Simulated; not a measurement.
# YbIn4Mg, a composed functional: a self-consistent calculation at fixed positions

Program: an electronic-structure code (development build), plane waves with its own PAW datasets. The cell is a crystal's, with a point defect. It was generated, and needn't be a real material.

## Input

Lengths are in Å, energies in eV and positions fractional. Keys for the starting density, mixing and convergence are left out.

```yaml
crystal:
  lattice:
    - [4.734566, 0.012594, -0.037902]
    - [0.012594, 4.771485, -0.012475]
    - [-0.061795, -0.02034, 7.719632]
  atoms:
    - { symbol: Yb, position: [0.029053, 0.007953, 0.994225], spin: 1.0 }
    - { symbol: In, position: [0.504477, 0.462621, 0.013843] }
    - { symbol: In, position: [0.034532, 0.516358, 0.317066] }
    - { symbol: In, position: [0.536089, 0.947561, 0.685042] }
    - { symbol: In, position: [0.013565, 0.510115, 0.675254] }
    - { symbol: Mg, position: [0.97123, 0.011327, 0.492927] }
kpoints:
  mp_grid: { grid: [2, 2, 1], shift: [0, 0, 0] }
magnetization:
  spin_polarized: true
scf:
  occupations: { method: fermi_dirac }
hamiltonian:
  pseudopotentials: { kind: paw }
  xc:
    exchange: pbe
    correlation: pbe
    exx: { coeff: 0.392, omega: 0.133 }
basis:
  ecutwfc: 420
```

## Result

The hybrid ran on the mesh above. Its free energy and density were then corrected to a 4×4×3 mesh, by adding the change that a PBE run showed between the two meshes.

- Free energy: -38133.9356 eV per cell, -6355.6559 eV per atom (its zero depends on the PAW datasets)
- Valence electrons: 86
- k-points at the start of the run: 4
- Spin: collinear, with every site's spin moment under 0.01 μB

Electrons near each atom are the smooth valence density's integral over a sphere (radii in Å: Yb 1.40, In 1.40, Mg 1.40). The spheres may overlap, only waves up to 11 Å⁻¹ are summed, and the values aren't ionic charges.

| Atom | Electrons |
|---|---|
| Yb 1 | 22.05 |
| In 2 | 11.35 |
| In 3 | 11.47 |
| In 4 | 11.44 |
| In 5 | 11.51 |
| Mg 6 | 9.13 |

Long-wave Fourier components of the smooth valence density, as its integral over the cell times exp(-iG·r), in electrons:

| h k l | d, Å | Re | Im |
|---|---|---|---|
| 0 0 1 | 7.719 | 9.91 | 9.97 |
| 0 1 0 | 4.771 | 7.89 | 1.00 |
| 1 0 0 | 4.734 | 28.0 | -2.62 |
| 0 1 -1 | 4.068 | 9.11 | -13.9 |
| 1 0 -1 | 4.065 | 0.02 | 3.00 |
| 0 1 1 | 4.049 | 3.91 | 4.99 |
| 1 0 1 | 4.007 | -5.65 | -11.5 |
| 0 0 2 | 3.859 | 17.8 | -6.67 |
| 1 1 0 | 3.369 | 8.20 | 1.50 |
| 1 -1 0 | 3.352 | 8.97 | 2.85 |
| 1 1 -1 | 3.105 | 24.1 | 3.32 |
| 1 -1 -1 | 3.083 | 29.4 | -1.81 |
| 1 1 1 | 3.071 | 28.3 | -11.8 |
| 1 -1 1 | 3.066 | 23.1 | -14.2 |

This state isn't known to be the ground state.
